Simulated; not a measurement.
# Rh4Sb4, PBE: a self-consistent calculation at fixed positions

Program: an electronic-structure code (development build), plane waves with its own PAW datasets. The cell is strained, with displaced atoms. It was generated, and needn't be a real material.

## Input

Lengths are in Å, energies in eV and positions fractional. Keys for the starting density, mixing and convergence are left out.

```yaml
crystal:
  lattice:
    - [6.092318, 0.043233, 0.004347]
    - [0.02796, 4.06164, 0.010932]
    - [0.004604, 0.0179, 6.38562]
  atoms:
    - { symbol: Rh, position: [0.979282, 0.21966, 0.237095] }
    - { symbol: Rh, position: [0.573531, 0.724332, 0.694923] }
    - { symbol: Rh, position: [0.494606, 0.253021, 0.310246] }
    - { symbol: Rh, position: [0.004347, 0.646024, 0.875308] }
    - { symbol: Sb, position: [0.186734, 0.241177, 0.507256] }
    - { symbol: Sb, position: [0.347033, 0.600666, 0.09403] }
    - { symbol: Sb, position: [0.63321, 0.232672, 0.929867] }
    - { symbol: Sb, position: [0.802918, 0.743558, 0.397105] }
kpoints:
  mp_grid: { grid: [3, 5, 3], shift: [0.0, 0.5, 0.5] }
magnetization:
  spin_polarized: false
scf:
  occupations: { method: methfessel_paxton, width: 0.0377 }
  lower_state_search: "off"
hamiltonian:
  pseudopotentials: { kind: paw }
  xc: pbe
basis:
  ecutwfc: 420
```

## Result

- Free energy: -51545.0146 eV per cell, -6443.1268 eV per atom (its zero depends on the PAW datasets)
- Energy extrapolated to zero smearing: -51545.0144 eV per cell
- Valence electrons: 128
- k-points at the start of the run: 23
- Spin: not polarised

Electrons near each atom are the smooth valence density's integral over a sphere (radii in Å: Rh 1.40, Sb 1.40). The spheres may overlap, only waves up to 11 Å⁻¹ are summed, and the values aren't ionic charges.

| Atom | Electrons |
|---|---|
| Rh 1 | 16.84 |
| Rh 2 | 16.46 |
| Rh 3 | 17.00 |
| Rh 4 | 16.07 |
| Sb 5 | 13.72 |
| Sb 6 | 13.72 |
| Sb 7 | 13.42 |
| Sb 8 | 13.43 |

Long-wave Fourier components of the smooth valence density, as its integral over the cell times exp(-iG·r), in electrons:

| h k l | d, Å | Re | Im |
|---|---|---|---|
| 0 0 1 | 6.386 | 0.44 | -13.1 |
| 1 0 0 | 6.092 | -5.28 | 7.07 |
| 1 0 1 | 4.411 | -5.73 | -4.57 |
| 1 0 -1 | 4.405 | 6.25 | 4.05 |
| 0 1 0 | 4.061 | -15.3 | -7.10 |
| 0 1 1 | 3.435 | -36.7 | 0.39 |
| 0 1 -1 | 3.418 | 16.6 | 7.94 |
| 1 1 0 | 3.401 | -9.28 | 7.80 |
| 1 -1 0 | 3.358 | 10.9 | 4.16 |
| 0 0 2 | 3.193 | -6.85 | 16.8 |
| 2 0 0 | 3.046 | 21.4 | -7.07 |
| 1 1 1 | 3.009 | 27.8 | 6.98 |
| 1 1 -1 | 2.995 | 20.1 | 23.2 |
| 1 -1 -1 | 2.976 | -31.9 | 5.78 |

This state isn't known to be the ground state.
